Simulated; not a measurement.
# Sb2Y2, a composed functional: a self-consistent calculation at fixed positions

Program: an electronic-structure code (development build), plane waves with its own PAW datasets. The cell is strained, with displaced atoms. It was generated, and needn't be a real material.

## Input

Lengths are in Å, energies in eV and positions fractional. Keys for the starting density, mixing and convergence are left out.

```yaml
crystal:
  lattice:
    - [-3.184719, 6.012434, 2.88968]
    - [3.176397, -0.139601, 3.160561]
    - [3.079288, 2.974747, -0.042492]
  atoms:
    - { symbol: Sb, position: [0.946993, 0.919254, 0.074903] }
    - { symbol: Sb, position: [0.490822, 0.521809, 0.010087] }
    - { symbol: "Y", position: [0.227244, 0.719454, 0.502532] }
    - { symbol: "Y", position: [0.752299, 0.267656, 0.569034] }
kpoints:
  mp_grid: { grid: [3, 5, 5], shift: [0.0, 0.5, 0.0] }
magnetization:
  spin_polarized: false
scf:
  occupations: { method: fermi_dirac }
  lower_state_search: "off"
hamiltonian:
  pseudopotentials: { kind: paw }
  xc: { exchange: b88, correlation: lyp }
basis:
  ecutwfc: 420
```

## Result

- Free energy: -20728.5668 eV per cell, -5182.1417 eV per atom (its zero depends on the PAW datasets)
- Energy extrapolated to zero smearing: -20728.5567 eV per cell
- Valence electrons: 52
- k-points at the start of the run: 38
- Spin: not polarised

Electrons near each atom are the smooth valence density's integral over a sphere (radii in Å: Sb 1.40, Y 1.40). The spheres may overlap, only waves up to 11 Å⁻¹ are summed, and the values aren't ionic charges.

| Atom | Electrons |
|---|---|
| Sb 1 | 13.48 |
| Sb 2 | 13.34 |
| Y 3 | 8.80 |
| Y 4 | 9.00 |

Long-wave Fourier components of the smooth valence density, as its integral over the cell times exp(-iG·r), in electrons:

| h k l | d, Å | Re | Im |
|---|---|---|---|
| 1 0 0 | 6.999 | 0.71 | 3.74 |
| 0 1 0 | 3.845 | -3.28 | 6.58 |
| 0 1 1 | 3.733 | 4.79 | 1.70 |
| 1 -1 0 | 3.710 | 7.79 | -0.10 |
| 1 0 1 | 3.680 | -3.72 | -0.85 |
| 0 0 1 | 3.560 | 7.43 | -2.57 |
| 2 0 0 | 3.500 | 5.97 | 5.89 |
| 1 1 1 | 3.490 | 8.40 | 3.58 |
| 1 -1 -1 | 3.128 | 28.0 | 7.69 |
| 1 1 0 | 3.109 | 25.9 | 7.28 |
| 2 0 1 | 3.021 | 27.5 | 1.27 |
| 2 -1 0 | 2.905 | 0.15 | -0.87 |
| 1 0 -1 | 2.831 | -1.27 | 5.45 |
| 2 1 1 | 2.740 | -6.61 | 6.27 |

This state isn't known to be the ground state.
